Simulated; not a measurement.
# SePEu2, r2SCAN: a self-consistent calculation at fixed positions

Program: an electronic-structure code (development build), plane waves with its own PAW datasets. The cell is a known structure type with other elements put in, at an estimated volume. It was generated, and needn't be a real material.

## Input

Lengths are in Å, energies in eV and positions fractional. Keys for the starting density, mixing and convergence are left out.

```yaml
crystal:
  lattice:
    - [2.108563, 3.652136, 0.0]
    - [-2.108563, 3.652136, 0.0]
    - [0.0, -2.434757, 7.313484]
  atoms:
    - { symbol: Se, position: [0.0, 0.0, 0.0] }
    - { symbol: P, position: [0.5, 0.5, 0.5] }
    - { symbol: Eu, position: [0.23266, 0.23266, 0.69798] }
    - { symbol: Eu, position: [0.76734, 0.76734, 0.30202] }
kpoints:
  mp_grid: { grid: [5, 5, 3], shift: [0.5, 0.5, 0.5] }
magnetization:
  spin_polarized: false
scf:
  occupations: { method: fermi_dirac }
  lower_state_search: standard
hamiltonian:
  pseudopotentials: { kind: paw }
  xc: r2scan
basis:
  ecutwfc: 500
```

## Result

- Free energy: -23790.2263 eV per cell, -5947.5566 eV per atom (its zero depends on the PAW datasets)
- Energy extrapolated to zero smearing: -23790.1177 eV per cell
- Valence electrons: 55
- k-points at the start of the run: 24
- Spin: not polarised

Electrons near each atom are the smooth valence density's integral over a sphere (radii in Å: Se 1.40, P 1.39, Eu 1.40). The spheres may overlap, only waves up to 11 Å⁻¹ are summed, and the values aren't ionic charges.

| Atom | Electrons |
|---|---|
| Se 1 | 14.99 |
| P 2 | 4.76 |
| Eu 3 | 14.66 |
| Eu 4 | 14.66 |

Long-wave Fourier components of the smooth valence density, as its integral over the cell times exp(-iG·r), in electrons:

| h k l | d, Å | Re | Im |
|---|---|---|---|
| 0 0 1 | 7.314 | 1.00 | 0.00 |
| 0 0 2 | 3.657 | -2.64 | 0.00 |
| 1 0 0 | 3.603 | 12.0 | 0.00 |
| 1 1 -1 | 3.603 | 12.0 | 0.00 |
| 0 1 0 | 3.603 | 12.0 | 0.00 |
| 1 0 -1 | 3.465 | -6.61 | 0.00 |
| 1 1 0 | 3.465 | -6.61 | 0.00 |
| 0 1 -1 | 3.465 | -6.61 | 0.00 |
| 0 1 1 | 3.040 | 30.6 | 0.00 |
| 1 0 1 | 3.040 | 30.6 | 0.00 |
| 1 1 -2 | 3.040 | 30.5 | 0.00 |
| 0 1 -2 | 2.807 | 18.3 | 0.00 |
| 1 0 -2 | 2.807 | 18.3 | 0.00 |
| 1 1 1 | 2.807 | 18.3 | 0.00 |

This state isn't known to be the ground state.
